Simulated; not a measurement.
# CdCl2, HSE06: a self-consistent calculation at fixed positions

Program: an electronic-structure code (development build), plane waves with its own PAW datasets. The cell is strained, with displaced atoms. It was generated, and needn't be a real material.

## Input

Lengths are in Å, energies in eV and positions fractional. Keys for the starting density, mixing and convergence are left out.

```yaml
crystal:
  lattice:
    - [1.116858, -3.500809, -0.023715]
    - [-0.015833, 1.909164, -3.199114]
    - [6.020475, 0.059167, 0.066664]
  atoms:
    - { symbol: Cd, position: [0.002712, 0.002232, 0.001649] }
    - { symbol: Cl, position: [0.499097, 0.749305, 0.740832] }
    - { symbol: Cl, position: [0.514548, 0.256161, 0.256416] }
kpoints:
  mp_grid: { grid: [4, 4, 2], shift: [0, 0, 0] }
magnetization:
  spin_polarized: false
scf:
  occupations: { method: fermi_dirac }
hamiltonian:
  pseudopotentials: { kind: paw }
  xc: hse06
basis:
  ecutwfc: 420
```

## Result

The hybrid ran on the mesh above. Its free energy and density were then corrected to a 6×6×3 mesh, by adding the change that a PBE run showed between the two meshes.

- Free energy: -10421.8233 eV per cell, -3473.9411 eV per atom (its zero depends on the PAW datasets)
- Valence electrons: 34
- k-points at the start of the run: 20
- Spin: not polarised

Electrons near each atom are the smooth valence density's integral over a sphere (radii in Å: Cd 1.40, Cl 1.28). The spheres may overlap, only waves up to 11 Å⁻¹ are summed, and the values aren't ionic charges.

| Atom | Electrons |
|---|---|
| Cd 1 | 18.65 |
| Cl 2 | 6.26 |
| Cl 3 | 6.27 |

Long-wave Fourier components of the smooth valence density, as its integral over the cell times exp(-iG·r), in electrons:

| h k l | d, Å | Re | Im |
|---|---|---|---|
| 0 0 1 | 5.680 | 16.9 | -0.18 |
| 0 1 0 | 3.218 | 13.8 | -0.19 |
| 1 0 1 | 3.144 | 14.5 | -0.40 |
| 1 -1 0 | 3.131 | 13.6 | -0.04 |
| 1 0 0 | 3.034 | 6.40 | 0.08 |
| 0 1 1 | 3.014 | 6.39 | -0.27 |
| 1 -1 1 | 2.988 | 6.42 | -0.06 |
| 0 0 2 | 2.840 | 6.54 | -0.38 |
| 0 1 -1 | 2.626 | 17.9 | -0.19 |
| 1 -1 -1 | 2.548 | 17.3 | -0.09 |
| 1 0 2 | 2.535 | 17.1 | -0.58 |
| 1 0 -1 | 2.369 | 11.1 | -0.07 |
| 1 -1 2 | 2.331 | 11.5 | -0.27 |
| 0 1 2 | 2.322 | 11.4 | -0.38 |

This state isn't known to be the ground state.
